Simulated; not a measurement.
# CH4, PBE: a self-consistent calculation at fixed positions

Program: an electronic-structure code (development build), plane waves with its own PAW datasets. The system is an isolated atom, molecule or cluster in a periodic box.

## Input

Lengths are in Å, energies in eV and positions fractional. Keys for the starting density, mixing and convergence are left out.

```yaml
crystal:
  lattice:
    - [12.527421, 0.0, 0.0]
    - [0.0, 12.440814, 0.0]
    - [0.0, 0.0, 12.467479]
  atoms:
    - { symbol: C, position: [0.502365359, 0.486797303, 0.514611638] }
    - { symbol: H, position: [0.566457639, 0.436560465, 0.516256074] }
    - { symbol: H, position: [0.433542361, 0.460536738, 0.56437321] }
    - { symbol: H, position: [0.471496462, 0.505582188, 0.43562679] }
    - { symbol: H, position: [0.52521099, 0.563439535, 0.545489749] }
kpoints:
  mp_grid: { grid: [1, 1, 1], shift: [0.0, 0.0, 0.0] }
magnetization:
  spin_polarized: false
scf:
  occupations: { method: fermi_dirac }
  lower_state_search: "off"
hamiltonian:
  pseudopotentials: { kind: paw }
  xc: pbe
basis:
  ecutwfc: 420
```

## Result

- Free energy: -315.5254 eV per cell, -63.1051 eV per atom (its zero depends on the PAW datasets)
- Energy extrapolated to zero smearing: -315.5254 eV per cell
- Valence electrons: 8
- k-points at the start of the run: 1
- Spin: not polarised

Electrons near each atom are the smooth valence density's integral over a sphere (radii in Å: C 1.06, H 0.66). The spheres may overlap, only waves up to 11 Å⁻¹ are summed, and the values aren't ionic charges.

| Atom | Electrons |
|---|---|
| C 1 | 4.69 |
| H 2 | 0.96 |
| H 3 | 0.84 |
| H 4 | 0.88 |
| H 5 | 0.90 |

Long-wave Fourier components of the smooth valence density, as its integral over the cell times exp(-iG·r), in electrons:

| h k l | d, Å | Re | Im |
|---|---|---|---|
| 1 0 0 | 12.527 | -7.59 | 0.04 |
| 0 0 1 | 12.467 | -7.56 | 0.73 |
| 0 1 0 | 12.441 | -7.59 | -0.53 |
| 1 0 1 | 8.837 | 7.18 | -0.74 |
| 1 0 -1 | 8.837 | 7.18 | 0.61 |
| 1 1 0 | 8.827 | 7.21 | 0.47 |
| 1 -1 0 | 8.827 | 7.20 | -0.49 |
| 0 1 1 | 8.806 | 7.23 | -0.16 |
| 0 1 -1 | 8.806 | 7.11 | 1.18 |
| 1 1 1 | 7.204 | -6.88 | 0.17 |
| 1 1 -1 | 7.204 | -6.77 | -1.00 |
| 1 -1 1 | 7.204 | -6.76 | 1.15 |
| 1 -1 -1 | 7.204 | -6.86 | -0.15 |
| 2 0 0 | 6.264 | 6.50 | -0.07 |

This state isn't known to be the ground state.
